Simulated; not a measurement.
# O4Ni2, HSE06: a self-consistent calculation at fixed positions

Program: an electronic-structure code (development build), plane waves with its own PAW datasets. The cell is a known structure type with other elements put in, at an estimated volume. It was generated, and needn't be a real material.

## Input

Lengths are in Å, energies in eV and positions fractional. Keys for the starting density, mixing and convergence are left out.

```yaml
crystal:
  lattice:
    - [3.344645, 0.0, 0.0]
    - [0.0, 3.344645, 0.0]
    - [0.0, 0.0, 4.822897]
  atoms:
    - { symbol: O, position: [0.25, 0.25, 0.454] }
    - { symbol: O, position: [0.25, 0.25, 0.954] }
    - { symbol: O, position: [0.75, 0.75, 0.546] }
    - { symbol: O, position: [0.75, 0.75, 0.046] }
    - { symbol: Ni, position: [0.75, 0.25, 0.25], spin: 2.0 }
    - { symbol: Ni, position: [0.25, 0.75, 0.75], spin: -2.0 }
kpoints:
  mp_grid: { grid: [5, 5, 4], shift: [0, 0, 0] }
magnetization:
  spin_polarized: true
scf:
  occupations: { method: fermi_dirac }
hamiltonian:
  pseudopotentials: { kind: paw }
  xc: hse06
basis:
  ecutwfc: 420
```

## Result

- Free energy: -13934.7199 eV per cell, -2322.4533 eV per atom (its zero depends on the PAW datasets)
- Energy extrapolated to zero smearing: -13934.7034 eV per cell
- Valence electrons: 60
- k-points at the start of the run: 18
- Spin: collinear
- Total spin moment of the cell: about 2.0 μB

Electrons near each atom are the smooth valence density's integral over a sphere (radii in Å: O 0.95, Ni 1.38). The spheres may overlap, only waves up to 11 Å⁻¹ are summed, and the values aren't ionic charges. The spin moments are the program's own, from other spheres that don't overlap.

| Atom | Electrons | Spin moment, μB |
|---|---|---|
| O 1 | 5.62 | 0.22 |
| O 2 | 5.56 | 0.71 |
| O 3 | 5.56 | 0.71 |
| O 4 | 5.62 | 0.22 |
| Ni 5 | 17.97 | -1.94 |
| Ni 6 | 18.03 | 2.05 |

Long-wave Fourier components of the smooth valence density, as its integral over the cell times exp(-iG·r), in electrons:

| h k l | d, Å | Re | Im |
|---|---|---|---|
| 0 1 0 | 3.345 | 0.00 | 0.12 |
| 1 0 0 | 3.345 | 0.00 | -0.12 |
| 0 1 1 | 2.748 | -25.5 | 0.09 |
| 0 1 -1 | 2.748 | 25.5 | 0.09 |
| 1 0 1 | 2.748 | 25.5 | 0.09 |
| 1 0 -1 | 2.748 | -25.5 | 0.09 |
| 0 0 2 | 2.411 | -11.3 | 0.00 |
| 1 1 0 | 2.365 | 8.78 | 0.00 |
| 1 -1 0 | 2.365 | -8.78 | 0.00 |
| 1 1 1 | 2.123 | 0.00 | 0.03 |
| 1 1 -1 | 2.123 | 0.00 | -0.03 |
| 1 -1 1 | 2.123 | 0.00 | -0.03 |
| 1 -1 -1 | 2.123 | 0.00 | 0.03 |
| 0 1 2 | 1.956 | 6.26 | 0.03 |

This state isn't known to be the ground state.
